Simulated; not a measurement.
# SiC4OH10, PBE: a self-consistent calculation at fixed positions

Program: an electronic-structure code (development build), plane waves with its own PAW datasets. The system is an isolated atom, molecule or cluster in a periodic box.

## Input

Lengths are in Å, energies in eV and positions fractional. Keys for the starting density, mixing and convergence are left out.

```yaml
crystal:
  lattice:
    - [11.510812, 0.0, 0.0]
    - [0.0, 11.690811, 0.0]
    - [0.0, 0.0, 11.005789]
  atoms:
    - { symbol: Si, position: [0.421724598, 0.394236651, 0.405427568] }
    - { symbol: C, position: [0.464291095, 0.51572181, 0.411811302] }
    - { symbol: C, position: [0.592536611, 0.555211416, 0.406427877] }
    - { symbol: O, position: [0.660784657, 0.521125932, 0.497380663] }
    - { symbol: C, position: [0.633272265, 0.587959815, 0.606122692] }
    - { symbol: C, position: [0.372857065, 0.615826566, 0.4451419] }
    - { symbol: H, position: [0.306932698, 0.36307849, 0.428331585] }
    - { symbol: H, position: [0.50712597, 0.302206966, 0.381658503] }
    - { symbol: H, position: [0.629484083, 0.516024291, 0.32101695] }
    - { symbol: H, position: [0.59409686, 0.642418922, 0.39697153] }
    - { symbol: H, position: [0.544688585, 0.58956136, 0.623917319] }
    - { symbol: H, position: [0.67441211, 0.673174497, 0.576054083] }
    - { symbol: H, position: [0.693067302, 0.562486241, 0.67898305] }
    - { symbol: H, position: [0.327835511, 0.586488821, 0.535448202] }
    - { symbol: H, position: [0.424203927, 0.697793034, 0.47391695] }
    - { symbol: H, position: [0.322669503, 0.62655866, 0.375959865] }
kpoints:
  mp_grid: { grid: [1, 1, 1], shift: [0.0, 0.0, 0.0] }
magnetization:
  spin_polarized: false
scf:
  occupations: { method: fermi_dirac }
  lower_state_search: "off"
hamiltonian:
  pseudopotentials: { kind: paw }
  xc: pbe
basis:
  ecutwfc: 420
```

## Result

- Free energy: -2361.7006 eV per cell, -147.6063 eV per atom (its zero depends on the PAW datasets)
- Energy extrapolated to zero smearing: -2361.7006 eV per cell
- Valence electrons: 36
- k-points at the start of the run: 1
- Spin: not polarised

Electrons near each atom are the smooth valence density's integral over a sphere (radii in Å: Si 1.40, C 1.06, O 0.95, H 0.66). The spheres may overlap, only waves up to 11 Å⁻¹ are summed, and the values aren't ionic charges.

| Atom | Electrons |
|---|---|
| Si 1 | 4.74 |
| C 2 | 4.46 |
| C 3 | 5.06 |
| O 4 | 6.02 |
| C 5 | 4.65 |
| C 6 | 4.49 |
| H 7 | 0.77 |
| H 8 | 0.72 |
| H 9 | 0.85 |
| H 10 | 0.98 |
| H 11 | 0.94 |
| H 12 | 0.82 |
| H 13 | 0.87 |
| H 14 | 0.79 |
| H 15 | 0.79 |
| H 16 | 1.05 |

Long-wave Fourier components of the smooth valence density, as its integral over the cell times exp(-iG·r), in electrons:

| h k l | d, Å | Re | Im |
|---|---|---|---|
| 0 1 0 | 11.691 | -28.9 | 7.78 |
| 1 0 0 | 11.511 | -24.8 | 4.92 |
| 0 0 1 | 11.006 | -29.3 | -6.42 |
| 1 1 0 | 8.202 | 17.1 | -10.3 |
| 1 -1 0 | 8.202 | 22.5 | -0.69 |
| 0 1 1 | 8.014 | 22.1 | -1.65 |
| 0 1 -1 | 8.014 | 25.1 | -11.5 |
| 1 0 1 | 7.955 | 16.1 | 2.02 |
| 1 0 -1 | 7.955 | 24.0 | -9.42 |
| 1 1 1 | 6.577 | -10.5 | 2.93 |
| 1 1 -1 | 6.577 | -17.9 | 14.1 |
| 1 -1 1 | 6.577 | -16.1 | -3.17 |
| 1 -1 -1 | 6.577 | -19.6 | 3.46 |
| 0 2 0 | 5.845 | 14.1 | -12.0 |

This state isn't known to be the ground state.
